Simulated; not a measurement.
# O6B2Ba6PTe, r2SCAN: a self-consistent calculation at fixed positions

Program: an electronic-structure code (development build), plane waves with its own PAW datasets. The cell is a crystal's, with a point defect. It was generated, and needn't be a real material.

## Input

Lengths are in Å, energies in eV and positions fractional. Keys for the starting density, mixing and convergence are left out.

```yaml
crystal:
  lattice:
    - [2.793098, 4.713964, -0.072928]
    - [-3.035007, 4.85363, -0.074402]
    - [0.003619, -0.208804, 14.197711]
  atoms:
    - { symbol: O, position: [0.517401, 0.525728, 0.250561] }
    - { symbol: O, position: [0.488482, 0.041017, 0.750925] }
    - { symbol: O, position: [0.962406, 0.515675, 0.252409] }
    - { symbol: O, position: [0.482164, 0.481166, 0.747816] }
    - { symbol: O, position: [0.51516, 0.96232, 0.245963] }
    - { symbol: O, position: [0.037159, 0.476671, 0.752655] }
    - { symbol: B, position: [0.336615, 0.331039, 0.75264] }
    - { symbol: B, position: [0.66362, 0.673736, 0.249407] }
    - { symbol: Ba, position: [0.331473, 0.338, 0.097971] }
    - { symbol: Ba, position: [0.663466, 0.669606, 0.601285] }
    - { symbol: Ba, position: [0.335467, 0.334476, 0.404347] }
    - { symbol: Ba, position: [0.659725, 0.667362, 0.902922] }
    - { symbol: Ba, position: [0.000579, 0.000328, 0.249693] }
    - { symbol: Ba, position: [0.99577, 0.002678, 0.746214] }
    - { symbol: P, position: [0.00166, 0.997866, 0.999113] }
    - { symbol: Te, position: [0.994862, 0.995118, 0.500644] }
kpoints:
  mp_grid: { grid: [4, 4, 2], shift: [0.0, 0.5, 0.5] }
magnetization:
  spin_polarized: false
scf:
  occupations: { method: methfessel_paxton, width: 0.1175 }
  lower_state_search: "off"
hamiltonian:
  pseudopotentials: { kind: paw }
  xc: r2scan
basis:
  ecutwfc: 500
```

## Result

- Free energy: -47289.0579 eV per cell, -2955.5661 eV per atom (its zero depends on the PAW datasets)
- Energy extrapolated to zero smearing: -47289.0560 eV per cell
- Valence electrons: 123
- k-points at the start of the run: 16
- Spin: not polarised

Electrons near each atom are the smooth valence density's integral over a sphere (radii in Å: O 0.95, B 1.15, Ba 1.40, P 1.39, Te 1.40). The spheres may overlap, only waves up to 11 Å⁻¹ are summed, and the values aren't ionic charges.

| Atom | Electrons |
|---|---|
| O 1 | 5.83 |
| O 2 | 5.78 |
| O 3 | 5.78 |
| O 4 | 5.82 |
| O 5 | 5.78 |
| O 6 | 5.79 |
| B 7 | 4.47 |
| B 8 | 4.53 |
| Ba 9 | 7.31 |
| Ba 10 | 7.36 |
| Ba 11 | 7.35 |
| Ba 12 | 7.31 |
| Ba 13 | 7.37 |
| Ba 14 | 7.37 |
| P 15 | 4.27 |
| Te 16 | 14.22 |

Long-wave Fourier components of the smooth valence density, as its integral over the cell times exp(-iG·r), in electrons:

| h k l | d, Å | Re | Im |
|---|---|---|---|
| 0 0 1 | 14.193 | -10.7 | 0.31 |
| 0 0 2 | 7.096 | -26.3 | -0.60 |
| 0 1 0 | 5.085 | 3.79 | 0.43 |
| 1 0 0 | 4.867 | 3.11 | 0.46 |
| 0 1 -1 | 4.811 | -5.92 | -0.32 |
| 1 1 0 | 4.778 | 3.88 | 0.61 |
| 0 1 1 | 4.763 | -12.3 | -0.10 |
| 0 0 3 | 4.731 | -8.88 | 0.09 |
| 1 0 -1 | 4.626 | -5.09 | -0.31 |
| 1 0 1 | 4.582 | -13.3 | -0.69 |
| 1 1 -1 | 4.570 | -12.2 | -1.10 |
| 1 1 1 | 4.488 | -6.35 | -0.86 |
| 0 1 -2 | 4.164 | 13.0 | 1.11 |
| 0 1 2 | 4.103 | 13.5 | -0.29 |

This state isn't known to be the ground state.
